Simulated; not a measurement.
# P2S8Ag6, PBE: a self-consistent calculation at fixed positions

Program: an electronic-structure code (development build), plane waves with its own PAW datasets. The cell is a known structure type with other elements put in, then strained and with its atoms displaced. It was generated, and needn't be a real material.

## Input

Lengths are in Å, energies in eV and positions fractional. Keys for the starting density, mixing and convergence are left out.

```yaml
crystal:
  lattice:
    - [7.882031, 0.127992, -0.221708]
    - [0.114407, 6.880329, -0.077752]
    - [-0.186637, -0.073225, 6.467524]
  atoms:
    - { symbol: P, position: [0.008189, 0.807729, 0.989656] }
    - { symbol: P, position: [0.497826, 0.166052, 0.503183] }
    - { symbol: S, position: [0.27209, 0.342496, 0.62906] }
    - { symbol: S, position: [0.218499, 0.689721, 0.143167] }
    - { symbol: S, position: [0.735978, 0.356699, 0.594588] }
    - { symbol: S, position: [0.779859, 0.665189, 0.09393] }
    - { symbol: S, position: [0.965482, 0.071055, 0.105001] }
    - { symbol: S, position: [0.516298, 0.897088, 0.610221] }
    - { symbol: Ag, position: [0.243745, 0.285118, 0.962465] }
    - { symbol: Ag, position: [0.276049, 0.659457, 0.454469] }
    - { symbol: Ag, position: [0.746157, 0.304447, 0.983572] }
    - { symbol: Ag, position: [0.728017, 0.719821, 0.43026] }
    - { symbol: S, position: [0.022826, 0.810415, 0.668134] }
    - { symbol: S, position: [0.50326, 0.177782, 0.202541] }
    - { symbol: Ag, position: [0.010151, 0.129286, 0.534054] }
    - { symbol: Ag, position: [0.495967, 0.825983, 0.029481] }
kpoints:
  mp_grid: { grid: [3, 3, 3], shift: [0.5, 0.5, 0.5] }
magnetization:
  spin_polarized: false
scf:
  occupations: { method: fermi_dirac }
  lower_state_search: "off"
hamiltonian:
  pseudopotentials: { kind: paw }
  xc: pbe
basis:
  ecutwfc: 420
```

## Result

- Free energy: -54271.3393 eV per cell, -3391.9587 eV per atom (its zero depends on the PAW datasets)
- Energy extrapolated to zero smearing: -54271.3383 eV per cell
- Valence electrons: 172
- k-points at the start of the run: 14
- Spin: not polarised

Electrons near each atom are the smooth valence density's integral over a sphere (radii in Å: P 1.39, S 1.32, Ag 1.40). The spheres may overlap, only waves up to 11 Å⁻¹ are summed, and the values aren't ionic charges.

| Atom | Electrons |
|---|---|
| P 1 | 5.44 |
| P 2 | 5.23 |
| S 3 | 5.46 |
| S 4 | 5.85 |
| S 5 | 5.22 |
| S 6 | 5.51 |
| S 7 | 5.58 |
| S 8 | 5.57 |
| Ag 9 | 18.07 |
| Ag 10 | 18.36 |
| Ag 11 | 18.05 |
| Ag 12 | 18.18 |
| S 13 | 5.47 |
| S 14 | 5.59 |
| Ag 15 | 18.02 |
| Ag 16 | 17.99 |

Long-wave Fourier components of the smooth valence density, as the integral over the cell of the density times exp(-iG·r), in electrons:

| h k l | d, Å | Re | Im |
|---|---|---|---|
| 1 0 0 | 7.869 | -4.36 | -0.61 |
| 0 1 0 | 6.876 | 3.50 | 3.33 |
| 0 0 1 | 6.459 | 0.66 | -6.13 |
| 1 1 0 | 5.262 | 2.85 | -16.1 |
| 1 0 -1 | 5.136 | -20.2 | -6.55 |
| 1 -1 0 | 5.098 | 7.16 | 21.7 |
| 1 0 1 | 4.860 | -9.80 | 11.7 |
| 0 1 -1 | 4.758 | -20.7 | -23.8 |
| 0 1 1 | 4.659 | 19.6 | -19.7 |
| 1 1 -1 | 4.192 | -12.2 | -6.34 |
| 1 -1 -1 | 4.043 | -16.6 | -11.2 |
| 1 1 1 | 3.976 | -10.7 | -3.11 |
| 1 -1 1 | 3.962 | -12.9 | -4.00 |
| 2 0 0 | 3.935 | -23.1 | -2.61 |

This state isn't known to be the ground state.
